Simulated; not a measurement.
# Hf4TlAs2, r2SCAN: a self-consistent calculation at fixed positions

Program: an electronic-structure code (development build), plane waves with its own PAW datasets. The cell is disordered. It was generated, and needn't be a real material.

## Input

Lengths are in Å, energies in eV and positions fractional. Keys for the starting density, mixing and convergence are left out.

```yaml
crystal:
  lattice:
    - [5.466594, -0.055354, 0.258127]
    - [-0.034894, 5.684925, -0.052878]
    - [0.118749, -0.327427, 6.458102]
  atoms:
    - { symbol: Hf, position: [0.840239, 0.679308, 0.818141] }
    - { symbol: Hf, position: [0.353525, 0.987687, 0.71818] }
    - { symbol: Hf, position: [0.10605, 0.80982, 0.277293] }
    - { symbol: Hf, position: [0.588873, 0.488541, 0.365115] }
    - { symbol: Tl, position: [0.070562, 0.295368, 0.073708] }
    - { symbol: As, position: [0.861827, 0.178287, 0.653555] }
    - { symbol: As, position: [0.62348, 0.006278, 0.157842] }
kpoints:
  mp_grid: { grid: [4, 3, 3], shift: [0.0, 0.0, 0.0] }
magnetization:
  spin_polarized: false
scf:
  occupations: { method: tetrahedron }
  lower_state_search: "off"
hamiltonian:
  pseudopotentials: { kind: paw }
  xc: r2scan
basis:
  ecutwfc: 500
```

## Result

- Free energy: -84117.5620 eV per cell, -12016.7946 eV per atom (its zero depends on the PAW datasets)
- Valence electrons: 147
- k-points at the start of the run: 19
- Spin: not polarised

Electrons near each atom are the smooth valence density's integral over a sphere (radii in Å: Hf 1.40, Tl 1.40, As 1.40). The spheres may overlap, only waves up to 11 Å⁻¹ are summed, and the values aren't ionic charges.

| Atom | Electrons |
|---|---|
| Hf 1 | 23.63 |
| Hf 2 | 23.62 |
| Hf 3 | 23.65 |
| Hf 4 | 23.59 |
| Tl 5 | 11.36 |
| As 6 | 13.98 |
| As 7 | 13.96 |

Long-wave Fourier components of the smooth valence density, as its integral over the cell times exp(-iG·r), in electrons:

| h k l | d, Å | Re | Im |
|---|---|---|---|
| 0 0 1 | 6.442 | -4.79 | -1.54 |
| 0 1 0 | 5.675 | 14.5 | 19.3 |
| 1 0 0 | 5.461 | 5.77 | 13.7 |
| 0 1 -1 | 4.389 | 2.18 | -12.8 |
| 1 0 1 | 4.306 | 7.90 | 6.04 |
| 0 1 1 | 4.139 | 9.68 | 18.4 |
| 1 0 -1 | 4.038 | 20.1 | -3.55 |
| 1 -1 0 | 3.960 | -4.40 | -35.7 |
| 1 1 0 | 3.910 | 1.74 | -14.6 |
| 1 -1 1 | 3.515 | 0.32 | 5.27 |
| 1 1 1 | 3.351 | -11.6 | -28.3 |
| 1 1 -1 | 3.334 | -55.6 | 46.1 |
| 1 -1 -1 | 3.248 | -6.45 | 17.6 |
| 0 0 2 | 3.221 | -51.1 | 5.08 |

This state isn't known to be the ground state.
